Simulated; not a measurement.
# Cl4Zn2, r2SCAN: a self-consistent calculation at fixed positions

Program: an electronic-structure code (development build), plane waves with its own PAW datasets. The cell is a slab in vacuum. It was generated, and needn't be a real material.

## Input

Lengths are in Å, energies in eV and positions fractional. Keys for the starting density, mixing and convergence are left out.

```yaml
crystal:
  lattice:
    - [3.556201, 0.0, 0.0]
    - [0.084569, 5.803673, 0.0]
    - [0.0, 0.0, 22.17447911]
  atoms:
    - { symbol: Cl, position: [0.923733, 0.233563, 0.47672091] }
    - { symbol: Cl, position: [0.446069, 0.232162, 0.61667645] }
    - { symbol: Cl, position: [0.428915, 0.776967, 0.42659229] }
    - { symbol: Cl, position: [0.903541, 0.762043, 0.56606564] }
    - { symbol: Zn, position: [0.914841, 0.004461, 0.38332355] }
    - { symbol: Zn, position: [0.436781, 0.994615, 0.52018131] }
kpoints:
  mp_grid: { grid: [5, 3, 1], shift: [0.0, 0.5, 0.0] }
magnetization:
  spin_polarized: false
scf:
  occupations: { method: fermi_dirac }
  lower_state_search: "off"
hamiltonian:
  pseudopotentials: { kind: paw }
  xc: r2scan
efield:
  axis: 3
  dipole_correction: true
basis:
  ecutwfc: 500
```

## Result

- Free energy: -10989.1057 eV per cell, -1831.5176 eV per atom (its zero depends on the PAW datasets)
- Energy extrapolated to zero smearing: -10989.0224 eV per cell
- Valence electrons: 52
- k-points at the start of the run: 8
- Spin: not polarised

Electrons near each atom are the smooth valence density's integral over a sphere (radii in Å: Cl 1.28, Zn 1.40). The spheres may overlap, only waves up to 11 Å⁻¹ are summed, and the values aren't ionic charges.

| Atom | Electrons |
|---|---|
| Cl 1 | 6.24 |
| Cl 2 | 5.98 |
| Cl 3 | 6.25 |
| Cl 4 | 6.17 |
| Zn 5 | 10.93 |
| Zn 6 | 11.14 |

Long-wave Fourier components of the smooth valence density, as its integral over the cell times exp(-iG·r), in electrons:

| h k l | d, Å | Re | Im |
|---|---|---|---|
| 0 0 1 | 22.174 | -45.1 | -3.01 |
| 0 0 2 | 11.087 | 28.0 | 4.16 |
| 0 0 3 | 7.391 | -8.92 | -2.61 |
| 0 1 0 | 5.804 | 23.8 | 0.05 |
| 0 1 1 | 5.615 | -17.6 | -6.16 |
| 0 1 -1 | 5.615 | -23.4 | 5.01 |
| 0 0 4 | 5.544 | -3.97 | -1.13 |
| 0 1 2 | 5.142 | 8.70 | 9.10 |
| 0 1 -2 | 5.142 | 16.2 | -6.11 |
| 0 1 3 | 4.565 | -2.09 | -6.04 |
| 0 1 -3 | 4.565 | -5.48 | 3.17 |
| 0 0 5 | 4.435 | 7.13 | 5.52 |
| 0 1 4 | 4.009 | 0.73 | -2.50 |
| 0 1 -4 | 4.009 | -3.46 | 1.53 |

This state isn't known to be the ground state.
